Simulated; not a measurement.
# Sr, HSE06: a self-consistent calculation at fixed positions

Program: an electronic-structure code (development build), plane waves with its own PAW datasets. The cell is a known structure type with other elements put in, at an estimated volume. It was generated, and needn't be a real material.

## Input

Lengths are in Å, energies in eV and positions fractional. Keys for the starting density, mixing and convergence are left out.

```yaml
crystal:
  lattice:
    - [-2.068822, 2.068822, 2.068822]
    - [2.068822, -2.068822, 2.068822]
    - [2.068822, 2.068822, -2.068822]
  atoms:
    - { symbol: Sr, position: [0.0, 0.0, 0.0] }
kpoints:
  mp_grid: { grid: [4, 4, 4], shift: [0, 0, 0] }
magnetization:
  spin_polarized: false
scf:
  occupations: { method: fermi_dirac, width: 0.0312 }
hamiltonian:
  pseudopotentials: { kind: paw }
  xc: hse06
basis:
  ecutwfc: 420
```

## Result

The hybrid ran on the mesh above. Its free energy and density were then corrected to a 6×6×6 mesh, by adding the change that a PBE run showed between the two meshes.

- Free energy: -3546.2144 eV per cell, -3546.2144 eV per atom (its zero depends on the PAW datasets)
- Valence electrons: 10
- k-points at the start of the run: 8
- Spin: not polarised

Electrons near each atom are the smooth valence density's integral over a sphere (radii in Å: Sr 1.40). The spheres may overlap, only waves up to 11 Å⁻¹ are summed, and the values aren't ionic charges.

| Atom | Electrons |
|---|---|
| Sr 1 | 8.12 |

Long-wave Fourier components of the smooth valence density, as its integral over the cell times exp(-iG·r), in electrons:

| h k l | d, Å | Re | Im |
|---|---|---|---|
| 0 1 -1 | 2.926 | 4.43 | 0.00 |
| 0 0 1 | 2.926 | 4.43 | 0.00 |
| 0 1 0 | 2.926 | 4.43 | 0.00 |
| 1 0 0 | 2.926 | 4.43 | 0.00 |
| 1 -1 0 | 2.926 | 4.43 | 0.00 |
| 1 0 -1 | 2.926 | 4.43 | 0.00 |
| 1 1 -1 | 2.069 | 2.59 | 0.00 |
| 1 -1 1 | 2.069 | 2.59 | 0.00 |
| 1 -1 -1 | 2.069 | 2.59 | 0.00 |
| 0 1 -2 | 1.689 | 1.36 | 0.00 |
| 0 2 -1 | 1.689 | 1.36 | 0.00 |
| 1 0 1 | 1.689 | 1.36 | 0.00 |
| 1 1 0 | 1.689 | 1.36 | 0.00 |
| 0 1 1 | 1.689 | 1.36 | 0.00 |

This state isn't known to be the ground state.
